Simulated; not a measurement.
# Mn2Sr2Sn2, PBE with spin-orbit coupling: a self-consistent calculation at fixed positions

Program: an electronic-structure code (development build), plane waves with its own PAW datasets. The cell is strained, with displaced atoms. It was generated, and needn't be a real material.

## Input

Lengths are in Å, energies in eV and positions fractional. Keys for the starting density, mixing and convergence are left out.

```yaml
crystal:
  lattice:
    - [4.459106, 0.004544, -0.008095]
    - [0.004544, 4.566315, -0.018558]
    - [-0.013474, -0.030891, 7.521426]
  atoms:
    - { symbol: Mn, position: [0.747359, 0.246659, 0.470071] }
    - { symbol: Mn, position: [0.243491, 0.712862, 0.496245] }
    - { symbol: Sr, position: [0.251264, 0.257167, 0.17146] }
    - { symbol: Sr, position: [0.755494, 0.735803, 0.835864] }
    - { symbol: Sn, position: [0.252533, 0.245874, 0.728225] }
    - { symbol: Sn, position: [0.77324, 0.743672, 0.284154] }
kpoints:
  mp_grid: { grid: [4, 4, 3], shift: [0.0, 0.5, 0.5] }
magnetization:
  noncollinear: true
  spin_orbit: true
scf:
  occupations: { method: methfessel_paxton, width: 0.0177 }
hamiltonian:
  pseudopotentials: { kind: paw_fr }
  xc: pbe
basis:
  ecutwfc: 420
```

## Result

- Free energy: -26938.9055 eV per cell, -4489.8176 eV per atom (its zero depends on the PAW datasets)
- Energy extrapolated to zero smearing: -26938.9054 eV per cell
- Valence electrons: 78
- k-points at the start of the run: 24
- Spin: spinor wavefunctions, with every site's spin moment under 0.01 μB

Electrons near each atom are the smooth valence density's integral over a sphere (radii in Å: Mn 1.40, Sr 1.40, Sn 1.40). The spheres may overlap, only waves up to 11 Å⁻¹ are summed, and the values aren't ionic charges.

| Atom | Electrons |
|---|---|
| Mn 1 | 14.20 |
| Mn 2 | 14.20 |
| Sr 3 | 8.12 |
| Sr 4 | 8.07 |
| Sn 5 | 12.35 |
| Sn 6 | 12.47 |

Long-wave Fourier components of the smooth valence density, as its integral over the cell times exp(-iG·r), in electrons:

| h k l | d, Å | Re | Im |
|---|---|---|---|
| 0 0 1 | 7.521 | -24.0 | -3.00 |
| 0 1 0 | 4.566 | -3.74 | -0.40 |
| 1 0 0 | 4.459 | 1.89 | -0.13 |
| 0 1 -1 | 3.917 | -5.00 | -0.88 |
| 0 1 1 | 3.889 | 9.31 | 0.02 |
| 1 0 -1 | 3.842 | -11.4 | 1.01 |
| 1 0 1 | 3.830 | 10.4 | -1.62 |
| 0 0 2 | 3.761 | -1.72 | 6.57 |
| 1 1 0 | 3.193 | -5.99 | 4.17 |
| 1 -1 0 | 3.187 | 5.61 | -0.28 |
| 1 1 -1 | 2.948 | -23.2 | -1.17 |
| 1 -1 1 | 2.938 | 21.4 | 0.39 |
| 1 -1 -1 | 2.931 | 22.3 | -4.11 |
| 1 1 1 | 2.931 | -20.1 | -5.54 |

A later search on this cell and these settings reached a state 444 meV per atom lower, so the state above isn't the ground state.
